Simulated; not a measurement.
# F6CdTi, RPBE +U: a self-consistent calculation at fixed positions

Program: an electronic-structure code (development build), plane waves with its own PAW datasets. The cell is strained, with displaced atoms. It was generated, and needn't be a real material.

## Input

Lengths are in Å, energies in eV and positions fractional. Keys for the starting density, mixing and convergence are left out.

```yaml
crystal:
  lattice:
    - [5.20817, -0.025969, -0.079624]
    - [-2.626575, 4.628746, 0.000441]
    - [-2.681847, 1.511453, 4.504532]
  atoms:
    - { symbol: F, position: [0.398674, 0.937315, 0.207622] }
    - { symbol: F, position: [0.059048, 0.236695, 0.197506] }
    - { symbol: F, position: [0.792552, 0.610649, 0.219826] }
    - { symbol: F, position: [0.629977, 0.034267, 0.791695] }
    - { symbol: F, position: [0.993855, 0.766769, 0.835112] }
    - { symbol: F, position: [0.242165, 0.394365, 0.797435] }
    - { symbol: Cd, position: [0.023348, 0.00781, 0.999125] }
    - { symbol: Ti, position: [0.500658, 0.479025, 0.480918] }
kpoints:
  mp_grid: { grid: [4, 4, 4], shift: [0.5, 0.0, 0.0] }
magnetization:
  spin_polarized: true
  magnetic_field: -295.13
scf:
  occupations: { method: fermi_dirac }
hamiltonian:
  pseudopotentials: { kind: paw }
  xc: rpbe
  hubbard:
    projectors: all-electron-ortho-atomic
    sites: [{ species: Ti, l: d, u_eff: 3.81 }]
basis:
  ecutwfc: 420
```

## Result

- Free energy: -15622.2455 eV per cell, -1952.7807 eV per atom (its zero depends on the PAW datasets)
- Energy extrapolated to zero smearing: -15622.2026 eV per cell
- Valence electrons: 74
- k-points at the start of the run: 32
- Spin: collinear
- Total spin moment of the cell: about -0.1 μB

Electrons near each atom are the smooth valence density's integral over a sphere (radii in Å: F 0.96, Cd 1.40, Ti 1.40). The spheres may overlap, only waves up to 11 Å⁻¹ are summed, and the values aren't ionic charges. The spin moments are the program's own, from other spheres that don't overlap.

| Atom | Electrons | Spin moment, μB |
|---|---|---|
| F 1 | 6.78 | 0.14 |
| F 2 | 6.76 | 0.09 |
| F 3 | 6.73 | 0.06 |
| F 4 | 6.78 | 0.13 |
| F 5 | 6.78 | 0.16 |
| F 6 | 6.77 | 0.06 |
| Cd 7 | 20.80 | 0.34 |
| Ti 8 | 10.07 | -0.87 |

Eigenvalues of the Hubbard occupation matrices (spin up; spin down):

- Ti 8 3d: 0.03 0.04 0.05 0.12 0.15; 0.05 0.07 0.12 0.25 0.98

Long-wave Fourier components of the smooth valence density, as the integral over the cell of the density times exp(-iG·r), in electrons:

| h k l | d, Å | Re | Im |
|---|---|---|---|
| 0 0 1 | 4.476 | 19.1 | -1.67 |
| 0 1 0 | 4.388 | 10.7 | -0.71 |
| 1 -1 -1 | 4.338 | 12.2 | 0.22 |
| 1 0 0 | 4.234 | 11.8 | -3.70 |
| 1 0 -1 | 3.810 | 24.4 | -3.67 |
| 0 1 1 | 3.772 | 24.1 | 2.79 |
| 1 -1 0 | 3.737 | 21.6 | -1.68 |
| 0 1 -1 | 2.738 | 20.1 | -0.09 |
| 1 -1 -2 | 2.726 | 18.9 | -6.23 |
| 1 -2 -1 | 2.661 | 3.38 | -2.25 |
| 1 0 1 | 2.649 | 22.2 | -2.48 |
| 1 1 0 | 2.637 | 4.48 | -0.41 |
| 2 -1 -1 | 2.603 | 3.34 | -1.05 |
| 1 0 -2 | 2.345 | 4.14 | -1.31 |

A later search on this cell and these settings reached a state 1.3 meV per atom lower, so the state above isn't the ground state.
